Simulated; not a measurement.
# PdHf2, a composed functional: a self-consistent calculation at fixed positions

Program: an electronic-structure code (development build), plane waves with its own PAW datasets. The cell matches entry 1522586 of the Crystallography Open Database, at 0.985 times its volume per atom.

## Input

Lengths are in Å, energies in eV and positions fractional. Keys for the starting density, mixing and convergence are left out.

```yaml
crystal:
  lattice:
    - [-1.61711317, 1.61711317, 5.50196519]
    - [1.61711317, -1.61711317, 5.50196519]
    - [1.61711317, 1.61711317, -5.50196519]
  atoms:
    - { symbol: Pd, position: [0.0, 0.0, 0.0] }
    - { symbol: Hf, position: [0.33, 0.33, 0.0] }
    - { symbol: Hf, position: [0.67, 0.67, 0.0] }
kpoints:
  mp_grid: { grid: [6, 6, 8], shift: [0.5, 0.5, 0.0] }
magnetization:
  spin_polarized: false
scf:
  occupations: { method: fermi_dirac, width: 0.0986 }
  lower_state_search: "off"
hamiltonian:
  pseudopotentials: { kind: paw }
  xc: { exchange: pbe, correlation: pbe }
basis:
  ecutwfc: 420
```

## Result

- Free energy: -38416.7879 eV per cell, -12805.5960 eV per atom (its zero depends on the PAW datasets)
- Energy extrapolated to zero smearing: -38416.7539 eV per cell
- Valence electrons: 70
- k-points at the start of the run: 87
- Spin: not polarised

Electrons near each atom are the smooth valence density's integral over a sphere (radii in Å: Pd 1.40, Hf 1.40). The spheres may overlap, only waves up to 11 Å⁻¹ are summed, and the values aren't ionic charges.

| Atom | Electrons |
|---|---|
| Pd 1 | 17.31 |
| Hf 2 | 24.11 |
| Hf 3 | 24.11 |

Long-wave Fourier components of the smooth valence density, as its integral over the cell times exp(-iG·r), in electrons:

| h k l | d, Å | Re | Im |
|---|---|---|---|
| 1 1 -1 | 5.502 | -8.70 | 0.00 |
| 0 1 0 | 3.103 | -5.11 | 0.00 |
| 0 1 -1 | 3.103 | -5.11 | 0.00 |
| 1 0 0 | 3.103 | -5.11 | 0.00 |
| 1 0 -1 | 3.103 | -5.11 | 0.00 |
| 2 2 -2 | 2.751 | -2.99 | 0.00 |
| 1 2 -2 | 2.426 | 38.9 | 0.00 |
| 1 2 -1 | 2.426 | 38.9 | 0.00 |
| 2 1 -2 | 2.426 | 38.9 | 0.00 |
| 2 1 -1 | 2.426 | 38.9 | 0.00 |
| 0 0 1 | 2.287 | 36.7 | 0.00 |
| 1 -1 0 | 2.287 | 36.7 | 0.00 |
| 0 2 -1 | 2.112 | -5.77 | 0.00 |
| 1 1 0 | 2.112 | -5.77 | 0.00 |

This state isn't known to be the ground state.
